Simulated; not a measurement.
# Mg16S15P, PBEsol: a self-consistent calculation at fixed positions

Program: an electronic-structure code (development build), plane waves with its own PAW datasets. The cell is a crystal's, with a point defect. It was generated, and needn't be a real material.

## Input

Lengths are in Å, energies in eV and positions fractional. Keys for the starting density, mixing and convergence are left out.

```yaml
crystal:
  lattice:
    - [-5.26426655, 5.26426655, 5.26426655]
    - [5.26426655, -5.26426655, 5.26426655]
    - [5.26426655, 5.26426655, -5.26426655]
  atoms:
    - { symbol: Mg, position: [0.0, 0.0, 0.0] }
    - { symbol: Mg, position: [0.0, 0.25, 0.75] }
    - { symbol: Mg, position: [0.0, 0.5, 0.5] }
    - { symbol: Mg, position: [0.0, 0.75, 0.25] }
    - { symbol: Mg, position: [0.25, 0.0, 0.75] }
    - { symbol: Mg, position: [0.25, 0.25, 0.5] }
    - { symbol: Mg, position: [0.25, 0.5, 0.25] }
    - { symbol: Mg, position: [0.25, 0.75, 0.0] }
    - { symbol: Mg, position: [0.5, 0.0, 0.5] }
    - { symbol: Mg, position: [0.5, 0.25, 0.25] }
    - { symbol: Mg, position: [0.5, 0.5, 0.0] }
    - { symbol: Mg, position: [0.5, 0.75, 0.75] }
    - { symbol: Mg, position: [0.75, 0.0, 0.25] }
    - { symbol: Mg, position: [0.75, 0.25, 0.0] }
    - { symbol: Mg, position: [0.75, 0.5, 0.75] }
    - { symbol: Mg, position: [0.75, 0.75, 0.5] }
    - { symbol: S, position: [0.5, 0.5, 0.5] }
    - { symbol: S, position: [0.5, 0.75, 0.25] }
    - { symbol: S, position: [0.5, 0.0, 0.0] }
    - { symbol: S, position: [0.5, 0.25, 0.75] }
    - { symbol: S, position: [0.75, 0.5, 0.25] }
    - { symbol: S, position: [0.75, 0.75, 0.0] }
    - { symbol: S, position: [0.75, 0.0, 0.75] }
    - { symbol: S, position: [0.75, 0.25, 0.5] }
    - { symbol: S, position: [0.0, 0.5, 0.0] }
    - { symbol: S, position: [0.0, 0.75, 0.75] }
    - { symbol: S, position: [0.0, 0.0, 0.5] }
    - { symbol: S, position: [0.0, 0.25, 0.25] }
    - { symbol: S, position: [0.25, 0.5, 0.75] }
    - { symbol: S, position: [0.25, 0.75, 0.5] }
    - { symbol: S, position: [0.25, 0.0, 0.25] }
    - { symbol: P, position: [0.25, 0.25, 0.0], spin: 1.0 }
kpoints:
  mp_grid: { grid: [3, 3, 3], shift: [0.0, 0.0, 0.0] }
magnetization:
  spin_polarized: true
scf:
  occupations: { method: fermi_dirac }
hamiltonian:
  pseudopotentials: { kind: paw }
  xc: pbesol
basis:
  ecutwfc: 420
```

## Result

- Free energy: -44650.4171 eV per cell, -1395.3255 eV per atom (its zero depends on the PAW datasets)
- Energy extrapolated to zero smearing: -44650.3069 eV per cell
- Valence electrons: 255
- k-points at the start of the run: 4
- Spin: collinear, with every site's spin moment under 0.01 μB

Electrons near each atom are the smooth valence density's integral over a sphere (radii in Å: Mg 1.40, S 1.32, P 1.39). The spheres may overlap, only waves up to 11 Å⁻¹ are summed, and the values aren't ionic charges.

| Atom | Electrons |
|---|---|
| Mg 1 | 8.97 |
| Mg 2 | 8.97 |
| Mg 3 | 8.95 |
| Mg 4 | 8.95 |
| Mg 5 | 8.97 |
| Mg 6 | 8.95 |
| Mg 7 | 8.97 |
| Mg 8 | 8.95 |
| Mg 9 | 8.95 |
| Mg 10 | 8.97 |
| Mg 11 | 8.97 |
| Mg 12 | 8.95 |
| Mg 13 | 8.95 |
| Mg 14 | 8.95 |
| Mg 15 | 8.95 |
| Mg 16 | 8.95 |
| S 17 | 5.41 |
| S 18 | 5.41 |
| S 19 | 5.41 |
| S 20 | 5.41 |
| S 21 | 5.41 |
| S 22 | 5.41 |
| S 23 | 5.41 |
| S 24 | 5.41 |
| S 25 | 5.41 |
| S 26 | 5.41 |
| S 27 | 5.41 |
| S 28 | 5.41 |
| S 29 | 5.41 |
| S 30 | 5.41 |
| S 31 | 5.41 |
| P 32 | 4.52 |

Long-wave Fourier components of the smooth valence density, as its integral over the cell times exp(-iG·r), in electrons:

| h k l | d, Å | Re | Im |
|---|---|---|---|
| 0 0 1 | 7.445 | -0.94 | 0.00 |
| 0 1 0 | 7.445 | 0.00 | 0.94 |
| 0 1 -1 | 7.445 | 0.00 | 0.94 |
| 1 0 0 | 7.445 | 0.00 | 0.94 |
| 1 0 -1 | 7.445 | 0.00 | 0.94 |
| 1 -1 0 | 7.445 | -0.94 | 0.00 |
| 1 1 -1 | 5.264 | 0.92 | 0.00 |
| 1 -1 1 | 5.264 | -0.92 | 0.00 |
| 1 -1 -1 | 5.264 | -0.92 | 0.00 |
| 0 1 1 | 4.298 | 0.00 | 0.92 |
| 0 1 -2 | 4.298 | 0.00 | 0.92 |
| 0 2 -1 | 4.298 | 0.92 | 0.00 |
| 1 0 1 | 4.298 | 0.00 | 0.92 |
| 1 0 -2 | 4.298 | 0.00 | 0.92 |

This state isn't known to be the ground state.
